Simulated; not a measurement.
# O7Be4C, PBE: a self-consistent calculation at fixed positions

Program: an electronic-structure code (development build), plane waves with its own PAW datasets. The cell is a known structure type with other elements put in, then strained and with its atoms displaced. It was generated, and needn't be a real material.

## Input

Lengths are in Å, energies in eV and positions fractional. Keys for the starting density, mixing and convergence are left out.

```yaml
crystal:
  lattice:
    - [0.044194, 3.491179, 3.544984]
    - [3.551009, 0.041118, 3.54806]
    - [3.532588, 3.475834, 0.059539]
  atoms:
    - { symbol: O, position: [0.760013, 0.738928, 0.744864] }
    - { symbol: O, position: [0.714109, 0.274809, 0.266036] }
    - { symbol: O, position: [0.743582, 0.258139, 0.741826] }
    - { symbol: O, position: [0.26738, 0.738125, 0.738746] }
    - { symbol: O, position: [0.250144, 0.735385, 0.242122] }
    - { symbol: O, position: [0.752176, 0.760758, 0.238172] }
    - { symbol: O, position: [0.231662, 0.268046, 0.764396] }
    - { symbol: Be, position: [0.611054, 0.650051, 0.639381] }
    - { symbol: Be, position: [0.124408, 0.621073, 0.638611] }
    - { symbol: Be, position: [0.637506, 0.611506, 0.107489] }
    - { symbol: Be, position: [0.639806, 0.103726, 0.626459] }
    - { symbol: C, position: [0.000952, 0.005582, 0.008803] }
kpoints:
  mp_grid: { grid: [5, 5, 5], shift: [0.0, 0.0, 0.5] }
magnetization:
  spin_polarized: false
scf:
  occupations: { method: fermi_dirac }
  lower_state_search: "off"
hamiltonian:
  pseudopotentials: { kind: paw }
  xc: pbe
basis:
  ecutwfc: 420
```

## Result

- Free energy: -4589.0519 eV per cell, -382.4210 eV per atom (its zero depends on the PAW datasets)
- Energy extrapolated to zero smearing: -4588.9554 eV per cell
- Valence electrons: 54
- k-points at the start of the run: 63
- Spin: not polarised

Electrons near each atom are the smooth valence density's integral over a sphere (radii in Å: O 0.95, Be 1.31, C 1.06). The spheres may overlap, only waves up to 11 Å⁻¹ are summed, and the values aren't ionic charges.

| Atom | Electrons |
|---|---|
| O 1 | 6.25 |
| O 2 | 5.87 |
| O 3 | 5.69 |
| O 4 | 5.83 |
| O 5 | 5.75 |
| O 6 | 5.68 |
| O 7 | 5.78 |
| Be 8 | 6.94 |
| Be 9 | 7.01 |
| Be 10 | 6.95 |
| Be 11 | 6.36 |
| C 12 | 3.41 |

Long-wave Fourier components of the smooth valence density, as its integral over the cell times exp(-iG·r), in electrons:

| h k l | d, Å | Re | Im |
|---|---|---|---|
| 1 1 1 | 4.096 | 1.34 | -6.96 |
| 0 1 0 | 4.032 | -1.18 | 6.58 |
| 1 0 0 | 4.029 | 0.35 | 6.47 |
| 0 0 1 | 4.005 | 1.20 | 6.59 |
| 0 1 1 | 3.519 | 6.42 | -0.45 |
| 1 1 0 | 3.516 | 6.83 | 0.80 |
| 1 0 1 | 3.462 | 6.85 | 0.18 |
| 1 2 1 | 2.510 | -2.31 | 2.61 |
| 2 1 1 | 2.487 | -2.18 | -0.62 |
| 1 1 2 | 2.477 | -2.30 | -1.39 |
| 1 0 -1 | 2.466 | -2.02 | -1.47 |
| 1 -1 0 | 2.459 | -2.10 | -0.01 |
| 0 1 -1 | 2.447 | -2.04 | 0.81 |
| 2 2 1 | 2.139 | 2.04 | 3.06 |

This state isn't known to be the ground state.
